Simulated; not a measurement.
# Lu2Ni2In4, r2SCAN: a self-consistent calculation at fixed positions

Program: an electronic-structure code (development build), plane waves with its own PAW datasets. The cell is a known structure type with other elements put in, then strained and with its atoms displaced. It was generated, and needn't be a real material.

## Input

Lengths are in Å, energies in eV and positions fractional. Keys for the starting density, mixing and convergence are left out.

```yaml
crystal:
  lattice:
    - [4.556422, -0.005401, 0.0047]
    - [2.284821, -5.586416, 0.003423]
    - [-0.007939, 0.001481, -7.737749]
  atoms:
    - { symbol: Lu, position: [0.453215, 0.110233, 0.74032] }
    - { symbol: Lu, position: [0.560195, 0.882913, 0.249629] }
    - { symbol: Ni, position: [0.695675, 0.570873, 0.749275] }
    - { symbol: Ni, position: [0.311193, 0.433575, 0.245714] }
    - { symbol: In, position: [0.14687, 0.682915, 0.937585] }
    - { symbol: In, position: [0.843449, 0.303915, 0.440506] }
    - { symbol: In, position: [0.846143, 0.298099, 0.044472] }
    - { symbol: In, position: [0.160422, 0.690769, 0.55686] }
kpoints:
  mp_grid: { grid: [4, 3, 3], shift: [0.5, 0.0, 0.5] }
magnetization:
  spin_polarized: false
scf:
  occupations: { method: fermi_dirac }
  lower_state_search: "off"
hamiltonian:
  pseudopotentials: { kind: paw }
  xc: r2scan
basis:
  ecutwfc: 500
```

## Result

- Free energy: -63627.3301 eV per cell, -7953.4163 eV per atom (its zero depends on the PAW datasets)
- Energy extrapolated to zero smearing: -63627.2743 eV per cell
- Valence electrons: 138
- k-points at the start of the run: 18
- Spin: not polarised

Electrons near each atom are the smooth valence density's integral over a sphere (radii in Å: Lu 1.40, Ni 1.38, In 1.40). The spheres may overlap, only waves up to 11 Å⁻¹ are summed, and the values aren't ionic charges.

| Atom | Electrons |
|---|---|
| Lu 1 | 22.61 |
| Lu 2 | 22.60 |
| Ni 3 | 17.45 |
| Ni 4 | 17.41 |
| In 5 | 11.45 |
| In 6 | 11.43 |
| In 7 | 11.43 |
| In 8 | 11.44 |

Long-wave Fourier components of the smooth valence density, as its integral over the cell times exp(-iG·r), in electrons:

| h k l | d, Å | Re | Im |
|---|---|---|---|
| 0 0 1 | 7.738 | -0.77 | 1.04 |
| 0 1 0 | 5.584 | -12.3 | 0.54 |
| 0 1 -1 | 4.529 | -2.21 | 0.00 |
| 0 1 1 | 4.527 | -0.58 | -0.12 |
| 1 1 0 | 4.222 | -17.3 | 1.76 |
| 1 0 0 | 4.215 | -27.1 | 1.96 |
| 0 0 2 | 3.869 | -41.0 | -1.55 |
| 1 1 -1 | 3.710 | -5.49 | 1.14 |
| 1 0 -1 | 3.704 | 7.11 | -0.06 |
| 1 1 1 | 3.703 | 6.13 | -0.34 |
| 1 0 1 | 3.699 | -3.66 | 1.17 |
| 0 1 -2 | 3.181 | -8.66 | -0.38 |
| 0 1 2 | 3.179 | -10.2 | -4.08 |
| 1 2 0 | 2.886 | -30.7 | -2.95 |

This state isn't known to be the ground state.
